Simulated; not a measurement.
# Cs2CdCl4, PBE: a self-consistent calculation at fixed positions

Program: an electronic-structure code (development build), plane waves with its own PAW datasets. The cell matches entry 2310671 of the Crystallography Open Database, at 0.996 times its volume per atom.

## Input

Lengths are in Å, energies in eV and positions fractional. Keys for the starting density, mixing and convergence are left out.

```yaml
crystal:
  lattice:
    - [0.0, 5.252024, 0.0]
    - [5.252024, 0.0, 0.0]
    - [2.626012, 2.626012, -8.427203]
  atoms:
    - { symbol: Cs, position: [0.357, 0.357, 0.286] }
    - { symbol: Cs, position: [0.643, 0.643, 0.714] }
    - { symbol: Cd, position: [0.0, 0.0, 0.0] }
    - { symbol: Cl, position: [0.149, 0.149, 0.702] }
    - { symbol: Cl, position: [0.851, 0.851, 0.298] }
    - { symbol: Cl, position: [0.5, 0.0, 0.0] }
    - { symbol: Cl, position: [0.0, 0.5, 0.0] }
kpoints:
  mp_grid: { grid: [4, 4, 2], shift: [0.5, 0.5, 0.0] }
magnetization:
  spin_polarized: false
scf:
  occupations: { method: fermi_dirac }
  lower_state_search: "off"
hamiltonian:
  pseudopotentials: { kind: paw }
  xc: pbe
basis:
  ecutwfc: 420
```

## Result

- Free energy: -23925.4351 eV per cell, -3417.9193 eV per atom (its zero depends on the PAW datasets)
- Energy extrapolated to zero smearing: -23925.4351 eV per cell
- Valence electrons: 66
- k-points at the start of the run: 12
- Spin: not polarised

Electrons near each atom are the smooth valence density's integral over a sphere (radii in Å: Cs 1.40, Cd 1.40, Cl 1.28). The spheres may overlap, only waves up to 11 Å⁻¹ are summed, and the values aren't ionic charges.

| Atom | Electrons |
|---|---|
| Cs 1 | 6.68 |
| Cs 2 | 6.68 |
| Cd 3 | 18.67 |
| Cl 4 | 6.23 |
| Cl 5 | 6.23 |
| Cl 6 | 6.25 |
| Cl 7 | 6.25 |

Long-wave Fourier components of the smooth valence density, as its integral over the cell times exp(-iG·r), in electrons:

| h k l | d, Å | Re | Im |
|---|---|---|---|
| 0 0 1 | 8.427 | 24.5 | 0.00 |
| 0 1 0 | 5.014 | 16.3 | 0.00 |
| 0 1 1 | 5.014 | 16.3 | 0.00 |
| 1 0 0 | 5.014 | 16.3 | 0.00 |
| 1 0 1 | 5.014 | 16.3 | 0.00 |
| 0 0 2 | 4.214 | 8.64 | 0.00 |
| 0 1 2 | 3.837 | 14.4 | 0.00 |
| 0 1 -1 | 3.837 | 14.4 | 0.00 |
| 1 0 2 | 3.837 | 14.4 | 0.00 |
| 1 0 -1 | 3.837 | 14.4 | 0.00 |
| 1 1 1 | 3.714 | 23.7 | 0.00 |
| 1 -1 0 | 3.714 | 23.7 | 0.00 |
| 1 1 0 | 3.398 | 1.93 | 0.00 |
| 1 1 2 | 3.398 | 1.93 | 0.00 |

This state isn't known to be the ground state.
